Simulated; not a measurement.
# B4Ru6Er2, PBEsol: a self-consistent calculation at fixed positions

Program: an electronic-structure code (development build), plane waves with its own PAW datasets. The cell is a slab in vacuum. It was generated, and needn't be a real material.

## Input

Lengths are in Å, energies in eV and positions fractional. Keys for the starting density, mixing and convergence are left out.

```yaml
crystal:
  lattice:
    - [3.111069, 0.0, 0.0]
    - [0.208928, -5.631251, 0.0]
    - [0.0, 0.0, 24.9840936]
  atoms:
    - { symbol: B, position: [0.028993, 0.55886, 0.40746287] }
    - { symbol: B, position: [0.024807, 0.035296, 0.59332674] }
    - { symbol: B, position: [0.018844, 0.075687, 0.4717375] }
    - { symbol: B, position: [0.076577, 0.531929, 0.65978354] }
    - { symbol: Ru, position: [0.50714, 0.825503, 0.43773585] }
    - { symbol: Ru, position: [0.536307, 0.280761, 0.62812687] }
    - { symbol: Ru, position: [0.506997, 0.319095, 0.43709067] }
    - { symbol: Ru, position: [0.56, 0.806848, 0.62446904] }
    - { symbol: Ru, position: [0.471456, 0.585914, 0.34560885] }
    - { symbol: Ru, position: [0.518282, 0.076682, 0.53452352] }
    - { symbol: Er, position: [0.011446, 0.07637, 0.34021647] }
    - { symbol: Er, position: [0.02441, 0.537508, 0.52715336] }
kpoints:
  mp_grid: { grid: [6, 3, 1], shift: [0.0, 0.0, 0.0] }
magnetization:
  spin_polarized: false
scf:
  occupations: { method: fermi_dirac }
  lower_state_search: "off"
hamiltonian:
  pseudopotentials: { kind: paw }
  xc: pbesol
efield:
  axis: 3
  dipole_correction: true
basis:
  ecutwfc: 420
```

## Result

- Free energy: -59452.2559 eV per cell, -4954.3547 eV per atom (its zero depends on the PAW datasets)
- Energy extrapolated to zero smearing: -59451.5594 eV per cell
- Valence electrons: 152
- k-points at the start of the run: 10
- Spin: not polarised

Electrons near each atom are the smooth valence density's integral over a sphere (radii in Å: B 1.15, Ru 1.40, Er 1.40). The spheres may overlap, only waves up to 11 Å⁻¹ are summed, and the values aren't ionic charges.

| Atom | Electrons |
|---|---|
| B 1 | 3.06 |
| B 2 | 3.14 |
| B 3 | 2.98 |
| B 4 | 2.49 |
| Ru 5 | 15.29 |
| Ru 6 | 15.22 |
| Ru 7 | 15.43 |
| Ru 8 | 15.19 |
| Ru 9 | 15.11 |
| Ru 10 | 15.50 |
| Er 11 | 20.01 |
| Er 12 | 20.04 |

Long-wave Fourier components of the smooth valence density, as its integral over the cell times exp(-iG·r), in electrons:

| h k l | d, Å | Re | Im |
|---|---|---|---|
| 0 0 1 | 24.984 | -119 | -11.9 |
| 0 0 2 | 12.492 | 44.7 | 9.52 |
| 0 0 3 | 8.328 | 16.6 | 4.84 |
| 0 0 4 | 6.246 | -30.1 | -14.9 |
| 0 1 0 | 5.631 | 1.22 | -4.72 |
| 0 1 1 | 5.493 | 0.80 | 0.01 |
| 0 1 -1 | 5.493 | 1.32 | 6.93 |
| 0 1 2 | 5.134 | -6.38 | 1.34 |
| 0 1 -2 | 5.134 | -5.27 | -3.20 |
| 0 0 5 | 4.997 | 4.76 | 8.86 |
| 0 1 3 | 4.665 | 10.9 | 2.06 |
| 0 1 -3 | 4.665 | 6.74 | -3.04 |
| 0 1 4 | 4.182 | -10.5 | -5.50 |
| 0 1 -4 | 4.182 | -4.77 | 4.65 |

This state isn't known to be the ground state.
